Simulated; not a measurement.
# P4Nb4Zr4, r2SCAN: a self-consistent calculation at fixed positions

Program: an electronic-structure code (development build), plane waves with its own PAW datasets. The cell matches entry 1541205 of the Crystallography Open Database, at 1.043 times its volume per atom.

## Input

Lengths are in Å, energies in eV and positions fractional. Keys for the starting density, mixing and convergence are left out.

```yaml
crystal:
  lattice:
    - [6.98304816, 0.0, 0.0]
    - [0.0, 3.62086983, 0.0]
    - [0.0, 0.0, 8.45437512]
  atoms:
    - { symbol: P, position: [0.2622, 0.25, 0.6426] }
    - { symbol: P, position: [0.2378, 0.75, 0.1426] }
    - { symbol: P, position: [0.7622, 0.25, 0.8574] }
    - { symbol: P, position: [0.7378, 0.75, 0.3574] }
    - { symbol: Nb, position: [0.13994, 0.25, 0.93965] }
    - { symbol: Nb, position: [0.36006, 0.75, 0.43965] }
    - { symbol: Nb, position: [0.63994, 0.25, 0.56035] }
    - { symbol: Nb, position: [0.86006, 0.75, 0.06035] }
    - { symbol: Zr, position: [0.0332, 0.25, 0.33141] }
    - { symbol: Zr, position: [0.4668, 0.75, 0.83141] }
    - { symbol: Zr, position: [0.5332, 0.25, 0.16859] }
    - { symbol: Zr, position: [0.9668, 0.75, 0.66859] }
kpoints:
  mp_grid: { grid: [3, 5, 2], shift: [0.5, 0.0, 0.5] }
magnetization:
  spin_polarized: false
scf:
  occupations: { method: fermi_dirac }
  lower_state_search: "off"
hamiltonian:
  pseudopotentials: { kind: paw }
  xc: r2scan
basis:
  ecutwfc: 500
```

## Result

- Free energy: -38085.6282 eV per cell, -3173.8024 eV per atom (its zero depends on the PAW datasets)
- Energy extrapolated to zero smearing: -38085.5474 eV per cell
- Valence electrons: 120
- k-points at the start of the run: 6
- Spin: not polarised

Electrons near each atom are the smooth valence density's integral over a sphere (radii in Å: P 1.39, Nb 1.40, Zr 1.40). The spheres may overlap, only waves up to 11 Å⁻¹ are summed, and the values aren't ionic charges.

| Atom | Electrons |
|---|---|
| P 1 | 4.90 |
| P 2 | 4.90 |
| P 3 | 4.90 |
| P 4 | 4.90 |
| Nb 5 | 11.45 |
| Nb 6 | 11.45 |
| Nb 7 | 11.45 |
| Nb 8 | 11.45 |
| Zr 9 | 10.02 |
| Zr 10 | 10.02 |
| Zr 11 | 10.02 |
| Zr 12 | 10.02 |

Long-wave Fourier components of the smooth valence density, as its integral over the cell times exp(-iG·r), in electrons:

| h k l | d, Å | Re | Im |
|---|---|---|---|
| 1 0 1 | 5.384 | 7.47 | 0.00 |
| 1 0 -1 | 5.384 | 7.47 | 0.00 |
| 0 0 2 | 4.227 | 7.18 | 0.00 |
| 1 0 2 | 3.616 | 12.8 | 0.00 |
| 1 0 -2 | 3.616 | -12.8 | 0.00 |
| 2 0 0 | 3.491 | 10.1 | 0.00 |
| 0 1 1 | 3.329 | -5.07 | 0.00 |
| 0 1 -1 | 3.329 | 5.07 | 0.00 |
| 2 0 1 | 3.227 | 0.62 | 0.00 |
| 2 0 -1 | 3.227 | -0.62 | 0.00 |
| 1 1 1 | 3.005 | -12.7 | 0.00 |
| 1 1 -1 | 3.005 | -12.7 | 0.00 |
| 1 -1 1 | 3.005 | 12.7 | 0.00 |
| 1 -1 -1 | 3.005 | 12.7 | 0.00 |

This state isn't known to be the ground state.
